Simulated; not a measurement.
# Na4S4C4N4, r2SCAN: a self-consistent calculation at fixed positions

Program: an electronic-structure code (development build), plane waves with its own PAW datasets. The cell is disordered. It was generated, and needn't be a real material.

## Input

Lengths are in Å, energies in eV and positions fractional. Keys for the starting density, mixing and convergence are left out.

```yaml
crystal:
  lattice:
    - [7.350611, -0.830446, -0.562026]
    - [-0.514847, 6.364089, -0.038407]
    - [-0.146055, 0.683844, 7.587556]
  atoms:
    - { symbol: Na, position: [0.992175, 0.532955, 0.51541] }
    - { symbol: Na, position: [0.6592, 0.221582, 0.792264] }
    - { symbol: Na, position: [0.677075, 0.818225, 0.242535] }
    - { symbol: Na, position: [0.228604, 0.530917, 0.121946] }
    - { symbol: S, position: [0.354215, 0.861488, 0.622286] }
    - { symbol: S, position: [0.245847, 0.284495, 0.78687] }
    - { symbol: S, position: [0.911665, 0.985589, 0.594238] }
    - { symbol: S, position: [0.67431, 0.330096, 0.192216] }
    - { symbol: C, position: [0.965897, 0.188287, 0.277885] }
    - { symbol: C, position: [0.080201, 0.902082, 0.205765] }
    - { symbol: C, position: [0.37453, 0.094952, 0.259894] }
    - { symbol: C, position: [0.213083, 0.17036, 0.479779] }
    - { symbol: "N", position: [0.09458, 0.792318, 0.821762] }
    - { symbol: "N", position: [0.002193, 0.139903, 0.987078] }
    - { symbol: "N", position: [0.534819, 0.632632, 0.895215] }
    - { symbol: "N", position: [0.455747, 0.448145, 0.492675] }
kpoints:
  mp_grid: { grid: [3, 3, 3], shift: [0.5, 0.5, 0.0] }
magnetization:
  spin_polarized: false
scf:
  occupations: { method: fermi_dirac }
  lower_state_search: "off"
hamiltonian:
  pseudopotentials: { kind: paw }
  xc: r2scan
basis:
  ecutwfc: 500
```

## Result

- Free energy: -12084.1835 eV per cell, -755.2615 eV per atom (its zero depends on the PAW datasets)
- Energy extrapolated to zero smearing: -12083.9362 eV per cell
- Valence electrons: 96
- k-points at the start of the run: 14
- Spin: not polarised

Electrons near each atom are the smooth valence density's integral over a sphere (radii in Å: Na 1.40, S 1.32, C 1.06, N 1.02). The spheres may overlap, only waves up to 11 Å⁻¹ are summed, and the values aren't ionic charges.

| Atom | Electrons |
|---|---|
| Na 1 | 8.12 |
| Na 2 | 8.10 |
| Na 3 | 8.12 |
| Na 4 | 8.12 |
| S 5 | 4.80 |
| S 6 | 4.81 |
| S 7 | 4.91 |
| S 8 | 4.91 |
| C 9 | 3.02 |
| C 10 | 2.96 |
| C 11 | 2.93 |
| C 12 | 2.98 |
| N 13 | 4.13 |
| N 14 | 4.18 |
| N 15 | 4.13 |
| N 16 | 4.15 |

Long-wave Fourier components of the smooth valence density, as the integral over the cell of the density times exp(-iG·r), in electrons:

| h k l | d, Å | Re | Im |
|---|---|---|---|
| 0 0 1 | 7.561 | -2.39 | -2.20 |
| 1 0 0 | 7.252 | 4.61 | -5.31 |
| 0 1 0 | 6.253 | -1.08 | -5.66 |
| 1 0 -1 | 5.487 | -6.61 | 1.53 |
| 1 -1 0 | 5.236 | 3.03 | 5.38 |
| 1 0 1 | 5.013 | -1.21 | -0.27 |
| 0 1 1 | 4.985 | 4.12 | 0.26 |
| 0 1 -1 | 4.669 | -4.50 | -2.17 |
| 1 -1 -1 | 4.571 | -5.79 | 13.3 |
| 1 1 0 | 4.356 | 6.00 | 6.34 |
| 1 -1 1 | 4.080 | 9.81 | 1.20 |
| 1 1 -1 | 3.788 | 12.8 | -7.65 |
| 0 0 2 | 3.781 | -8.89 | -4.74 |
| 1 1 1 | 3.762 | 8.40 | 10.8 |

This state isn't known to be the ground state.
